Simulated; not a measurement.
# SrMo2O6, a composed functional: a self-consistent calculation at fixed positions

Program: an electronic-structure code (development build), plane waves with its own PAW datasets. The system is an isolated atom, molecule or cluster in a periodic box.

## Input

Lengths are in Å, energies in eV and positions fractional. Keys for the starting density, mixing and convergence are left out.

```yaml
crystal:
  lattice:
    - [17.106547, 0.0, 0.0]
    - [0.0, 17.106547, 0.0]
    - [0.0, 0.0, 17.106547]
  atoms:
    - { symbol: Sr, position: [0.5, 0.5, 0.5] }
    - { symbol: Mo, position: [0.500428352, 0.661436387, 0.385520062], spin: 2 }
    - { symbol: O, position: [0.414709825, 0.588503606, 0.389038293] }
    - { symbol: O, position: [0.569517035, 0.572859313, 0.389276506] }
    - { symbol: O, position: [0.498423484, 0.656491636, 0.498657758] }
    - { symbol: O, position: [0.43133967, 0.75001346, 0.381763617] }
    - { symbol: O, position: [0.50243322, 0.666381138, 0.272382365] }
    - { symbol: O, position: [0.586146879, 0.734369167, 0.382001831] }
    - { symbol: Mo, position: [0.661408942, 0.500507827, 0.614571559], spin: 2 }
kpoints:
  mp_grid: { grid: [1, 1, 1], shift: [0.0, 0.0, 0.0] }
magnetization:
  spin_polarized: true
scf:
  occupations: { method: cold, width: 0.0829 }
hamiltonian:
  pseudopotentials: { kind: paw }
  xc: { exchange: { pbe: 0.79, rpw86: 0.21 }, correlation: pbe }
basis:
  ecutwfc: 420
```

## Result

- Free energy: -16877.0654 eV per cell, -1875.2295 eV per atom (its zero depends on the PAW datasets)
- Energy extrapolated to zero smearing: -16877.0654 eV per cell
- Valence electrons: 74
- k-points at the start of the run: 1
- Spin: collinear
- Total spin moment of the cell: about 2.0 μB

Electrons near each atom are the smooth valence density's integral over a sphere (radii in Å: Sr 1.40, Mo 1.40, O 0.95). The spheres may overlap, only waves up to 11 Å⁻¹ are summed, and the values aren't ionic charges. The spin moments are the program's own, from other spheres that don't overlap.

| Atom | Electrons | Spin moment, μB |
|---|---|---|
| Sr 1 | 7.95 | 0.04 |
| Mo 2 | 13.65 | 0.20 |
| O 3 | 5.49 | -0.49 |
| O 4 | 5.54 | -0.32 |
| O 5 | 5.50 | -0.45 |
| O 6 | 5.39 | -0.80 |
| O 7 | 5.37 | -0.85 |
| O 8 | 5.39 | -0.81 |
| Mo 9 | 12.21 | 4.59 |

Long-wave Fourier components of the smooth valence density, as its integral over the cell times exp(-iG·r), in electrons:

| h k l | d, Å | Re | Im |
|---|---|---|---|
| 0 0 1 | 17.107 | -54.7 | -22.3 |
| 0 1 0 | 17.107 | -47.4 | 40.1 |
| 1 0 0 | 17.107 | -63.5 | 11.6 |
| 0 1 1 | 12.096 | 60.8 | -21.5 |
| 0 1 -1 | 12.096 | 11.8 | -33.9 |
| 1 0 1 | 12.096 | 39.7 | 15.6 |
| 1 0 -1 | 12.096 | 54.1 | -32.6 |
| 1 1 0 | 12.096 | 38.9 | -48.6 |
| 1 -1 0 | 12.096 | 39.1 | 26.1 |
| 1 1 1 | 9.877 | -45.6 | 24.9 |
| 1 1 -1 | 9.877 | -14.5 | 43.1 |
| 1 -1 1 | 9.877 | -0.23 | -26.8 |
| 1 -1 -1 | 9.877 | -59.9 | -8.03 |
| 0 0 2 | 8.553 | 15.1 | 25.1 |

A later search on this cell and these settings reached a state 2.0 meV per atom lower, so the state above isn't the ground state.
